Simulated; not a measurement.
# Cu2Zr2Sb6Hf2, PBEsol: a self-consistent calculation at fixed positions

Program: an electronic-structure code (development build), plane waves with its own PAW datasets. The cell is a stack of two films. It was generated, and needn't be a real material.

## Input

Lengths are in Å, energies in eV and positions fractional. Keys for the starting density, mixing and convergence are left out.

```yaml
crystal:
  lattice:
    - [3.95984, 0.000268, -0.066857]
    - [-0.000268, -3.887827, -0.005246]
    - [-0.308054, 0.02417, 18.067247]
  atoms:
    - { symbol: Cu, position: [0.695712, 0.179563, 0.242451] }
    - { symbol: Zr, position: [0.207305, 0.173918, 0.111512] }
    - { symbol: Zr, position: [0.696173, 0.622292, 0.380936] }
    - { symbol: Sb, position: [0.212877, 0.655892, 0.247151] }
    - { symbol: Sb, position: [0.18718, 0.170528, 0.422603] }
    - { symbol: Sb, position: [0.731316, 0.698218, 0.053931] }
    - { symbol: Sb, position: [0.751631, 0.532024, 0.735454] }
    - { symbol: Cu, position: [0.223058, 0.017127, 0.729223] }
    - { symbol: Hf, position: [0.713811, 0.04384, 0.617345] }
    - { symbol: Hf, position: [0.214673, 0.517633, 0.859881] }
    - { symbol: Sb, position: [0.751245, 0.92659, 0.910651] }
    - { symbol: Sb, position: [0.260101, 0.492786, 0.560634] }
kpoints:
  mp_grid: { grid: [5, 5, 1], shift: [0.0, 0.0, 0.0] }
magnetization:
  spin_polarized: false
scf:
  occupations: { method: fermi_dirac }
  lower_state_search: "off"
hamiltonian:
  pseudopotentials: { kind: paw }
  xc: pbesol
basis:
  ecutwfc: 420
```

## Result

- Free energy: -91081.2949 eV per cell, -7590.1079 eV per atom (its zero depends on the PAW datasets)
- Energy extrapolated to zero smearing: -91081.1482 eV per cell
- Valence electrons: 204
- k-points at the start of the run: 13
- Spin: not polarised

Electrons near each atom are the smooth valence density's integral over a sphere (radii in Å: Cu 1.40, Zr 1.40, Sb 1.40, Hf 1.40). The spheres may overlap, only waves up to 11 Å⁻¹ are summed, and the values aren't ionic charges.

| Atom | Electrons |
|---|---|
| Cu 1 | 18.45 |
| Zr 2 | 9.94 |
| Zr 3 | 10.03 |
| Sb 4 | 13.14 |
| Sb 5 | 13.34 |
| Sb 6 | 13.28 |
| Sb 7 | 13.29 |
| Cu 8 | 18.57 |
| Hf 9 | 24.00 |
| Hf 10 | 23.99 |
| Sb 11 | 13.37 |
| Sb 12 | 13.31 |

Long-wave Fourier components of the smooth valence density, as its integral over the cell times exp(-iG·r), in electrons:

| h k l | d, Å | Re | Im |
|---|---|---|---|
| 0 0 1 | 18.059 | -5.26 | 22.8 |
| 0 0 2 | 9.030 | -28.5 | -4.02 |
| 0 0 3 | 6.020 | 0.28 | 15.9 |
| 0 0 4 | 4.515 | -12.4 | -0.15 |
| 1 0 0 | 3.958 | 1.59 | 0.27 |
| 1 0 -1 | 3.894 | -4.24 | -3.08 |
| 0 1 0 | 3.888 | 4.46 | -4.91 |
| 1 0 1 | 3.839 | 14.0 | 6.49 |
| 0 1 -1 | 3.803 | -2.63 | 14.7 |
| 0 1 1 | 3.799 | -19.1 | 21.6 |
| 1 0 -2 | 3.671 | -20.7 | -4.15 |
| 0 0 5 | 3.612 | 0.66 | -29.5 |
| 1 0 2 | 3.581 | 20.5 | 13.0 |
| 0 1 -2 | 3.574 | 6.59 | 34.6 |

This state isn't known to be the ground state.
